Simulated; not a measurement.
# Pb2Dy2Au2, r2SCAN: a self-consistent calculation at fixed positions

Program: an electronic-structure code (development build), plane waves with its own PAW datasets. The cell is strained, with displaced atoms. It was generated, and needn't be a real material.

## Input

Lengths are in Å, energies in eV and positions fractional. Keys for the starting density, mixing and convergence are left out.

```yaml
crystal:
  lattice:
    - [-3.238483, 0.003784, 3.257292]
    - [3.244736, 0.028598, 3.263545]
    - [0.024814, 6.483354, 0.032382]
  atoms:
    - { symbol: Pb, position: [0.024093, 0.061569, 0.997386] }
    - { symbol: Pb, position: [0.523219, 0.551323, 0.52236] }
    - { symbol: Dy, position: [0.030409, 0.045196, 0.522282] }
    - { symbol: Dy, position: [0.526774, 0.467521, 0.993313] }
    - { symbol: Au, position: [0.97886, 0.539847, 0.281465] }
    - { symbol: Au, position: [0.512115, 0.999643, 0.758852] }
kpoints:
  mp_grid: { grid: [4, 4, 3], shift: [0.5, 0.0, 0.5] }
magnetization:
  spin_polarized: false
scf:
  occupations: { method: fermi_dirac }
  lower_state_search: standard
hamiltonian:
  pseudopotentials: { kind: paw }
  xc: r2scan
basis:
  ecutwfc: 500
```

## Result

- Free energy: -71398.0741 eV per cell, -11899.6790 eV per atom (its zero depends on the PAW datasets)
- Energy extrapolated to zero smearing: -71397.7671 eV per cell
- Valence electrons: 106
- k-points at the start of the run: 24
- Spin: not polarised

Electrons near each atom are the smooth valence density's integral over a sphere (radii in Å: Pb 1.40, Dy 1.40, Au 1.40). The spheres may overlap, only waves up to 11 Å⁻¹ are summed, and the values aren't ionic charges.

| Atom | Electrons |
|---|---|
| Pb 1 | 12.32 |
| Pb 2 | 12.39 |
| Dy 3 | 18.03 |
| Dy 4 | 18.02 |
| Au 5 | 18.15 |
| Au 6 | 18.33 |

Long-wave Fourier components of the smooth valence density, as the integral over the cell of the density times exp(-iG·r), in electrons:

| h k l | d, Å | Re | Im |
|---|---|---|---|
| 0 0 1 | 6.483 | -2.12 | 5.39 |
| 0 1 0 | 4.602 | -0.06 | -4.50 |
| 1 0 0 | 4.593 | -0.15 | 2.78 |
| 0 1 1 | 3.775 | -3.66 | 21.4 |
| 1 0 1 | 3.751 | -12.9 | -24.8 |
| 1 0 -1 | 3.745 | -14.6 | 29.1 |
| 0 1 -1 | 3.731 | -11.1 | -33.1 |
| 1 1 0 | 3.260 | 14.5 | -11.1 |
| 1 -1 0 | 3.241 | 17.4 | -3.97 |
| 0 0 2 | 3.241 | 18.0 | 1.66 |
| 1 1 1 | 2.924 | 4.60 | 8.18 |
| 1 -1 -1 | 2.908 | 5.97 | -6.64 |
| 1 1 -1 | 2.901 | 1.12 | 2.47 |
| 1 -1 1 | 2.890 | -4.44 | -1.93 |

This state isn't known to be the ground state. Spin polarisation was switched off, and a magnetic state may lie much lower.
